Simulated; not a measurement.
# Ta2O5, PBE with spin-orbit coupling: a self-consistent calculation at fixed positions

Program: an electronic-structure code (development build), plane waves with its own PAW datasets. The cell is strained, with displaced atoms. It was generated, and needn't be a real material.

## Input

Lengths are in Å, energies in eV and positions fractional. Keys for the starting density, mixing and convergence are left out.

```yaml
crystal:
  lattice:
    - [2.66262494, 2.39437572, -0.00023923]
    - [2.66264974, -2.3944033, -0.00038236]
    - [1.86389613, -0.00017902, -5.6667723]
  atoms:
    - { symbol: Ta, position: [0.21451052, 0.21756439, 0.73147774] }
    - { symbol: Ta, position: [0.77615805, 0.77053751, 0.26934387] }
    - { symbol: O, position: [0.34850031, 0.03636785, 0.06819148] }
    - { symbol: O, position: [0.97628339, 0.65883822, 0.93227583] }
    - { symbol: O, position: [0.76342185, 0.41812407, 0.67047545] }
    - { symbol: O, position: [0.59086114, 0.21985777, 0.3253615] }
    - { symbol: O, position: [0.19532085, 0.79937355, 0.49852099] }
kpoints:
  mp_grid: { grid: [5, 5, 3], shift: [0.0, 0.0, 0.0] }
magnetization:
  noncollinear: true
  spin_orbit: true
scf:
  occupations: { method: fermi_dirac }
hamiltonian:
  pseudopotentials: { kind: paw_fr }
  xc: pbe
basis:
  ecutwfc: 420
```

## Result

- Free energy: -22748.2718 eV per cell, -3249.7531 eV per atom (its zero depends on the PAW datasets)
- Energy extrapolated to zero smearing: -22748.2699 eV per cell
- Valence electrons: 56
- k-points at the start of the run: 38
- Spin: spinor wavefunctions, with every site's spin moment under 0.01 μB

Electrons near each atom are the smooth valence density's integral over a sphere (radii in Å: Ta 1.40, O 0.95). The spheres may overlap, only waves up to 11 Å⁻¹ are summed, and the values aren't ionic charges.

| Atom | Electrons |
|---|---|
| Ta 1 | 11.62 |
| Ta 2 | 11.73 |
| O 3 | 5.70 |
| O 4 | 5.72 |
| O 5 | 5.90 |
| O 6 | 5.93 |
| O 7 | 5.75 |

Long-wave Fourier components of the smooth valence density, as its integral over the cell times exp(-iG·r), in electrons:

| h k l | d, Å | Re | Im |
|---|---|---|---|
| 0 0 1 | 5.667 | -2.95 | -0.13 |
| 1 0 0 | 3.478 | 2.79 | -0.27 |
| 0 1 0 | 3.478 | 2.72 | 0.56 |
| 0 1 1 | 3.297 | 11.3 | -5.57 |
| 1 0 1 | 3.296 | 11.4 | 5.48 |
| 0 0 2 | 2.833 | -6.44 | 0.00 |
| 1 0 -1 | 2.715 | -6.46 | -8.28 |
| 0 1 -1 | 2.715 | -5.99 | 7.46 |
| 1 1 1 | 2.637 | -1.68 | 0.83 |
| 1 1 0 | 2.529 | -8.05 | -0.08 |
| 0 1 2 | 2.472 | -2.10 | 7.65 |
| 1 0 2 | 2.472 | -1.44 | -7.30 |
| 1 -1 0 | 2.394 | -1.10 | -15.1 |
| 1 1 2 | 2.272 | -3.28 | 0.74 |

This state isn't known to be the ground state.
